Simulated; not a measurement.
# PtF, a composed functional: a self-consistent calculation at fixed positions

Program: an electronic-structure code (development build), plane waves with its own PAW datasets. The cell is a known structure type with other elements put in, at an estimated volume, with no exact symmetry. It was generated, and needn't be a real material.

## Input

Lengths are in Å, energies in eV and positions fractional. Keys for the starting density, mixing and convergence are left out.

```yaml
crystal:
  lattice:
    - [0.00076419, 2.26706521, 2.26070235]
    - [2.27516138, 0.0041137, 2.25735182]
    - [2.27621126, 2.26476558, 0.00306383]
  atoms:
    - { symbol: Pt, position: [0.047475, 0.95063, 0.007199] }
    - { symbol: F, position: [0.467151, 0.462773, 0.581472] }
kpoints:
  mp_grid: { grid: [7, 7, 7], shift: [0.5, 0.0, 0.0] }
magnetization:
  spin_polarized: false
scf:
  occupations: { method: fermi_dirac }
  lower_state_search: "off"
hamiltonian:
  pseudopotentials: { kind: paw }
  xc: { exchange: { b88: 0.68, rpbe: 0.32 }, correlation: pbe }
basis:
  ecutwfc: 420
```

## Result

- Free energy: -13360.2060 eV per cell, -6680.1030 eV per atom (its zero depends on the PAW datasets)
- Energy extrapolated to zero smearing: -13360.1774 eV per cell
- Valence electrons: 25
- k-points at the start of the run: 172
- Spin: not polarised

Electrons near each atom are the smooth valence density's integral over a sphere (radii in Å: Pt 1.40, F 0.96). The spheres may overlap, only waves up to 11 Å⁻¹ are summed, and the values aren't ionic charges.

| Atom | Electrons |
|---|---|
| Pt 1 | 16.91 |
| F 2 | 6.74 |

Long-wave Fourier components of the smooth valence density, as its integral over the cell times exp(-iG·r), in electrons:

| h k l | d, Å | Re | Im |
|---|---|---|---|
| 1 1 1 | 2.619 | 4.56 | 0.04 |
| 1 0 0 | 2.618 | 4.22 | -3.76 |
| 0 0 1 | 2.614 | 5.14 | 1.96 |
| 0 1 0 | 2.613 | 4.22 | 1.74 |
| 0 1 1 | 2.275 | 11.9 | 0.89 |
| 1 0 1 | 2.264 | 11.6 | -3.97 |
| 1 1 0 | 2.257 | 11.8 | 1.95 |
| 1 1 2 | 1.605 | 6.56 | -1.95 |
| 1 -1 0 | 1.604 | 6.31 | -2.42 |
| 1 0 -1 | 1.603 | 6.17 | 0.92 |
| 1 2 1 | 1.602 | 6.87 | 1.60 |
| 2 1 1 | 1.601 | 6.76 | -0.93 |
| 0 1 -1 | 1.596 | 5.94 | 3.39 |
| 1 2 2 | 1.371 | 0.33 | 1.35 |

This state isn't known to be the ground state.
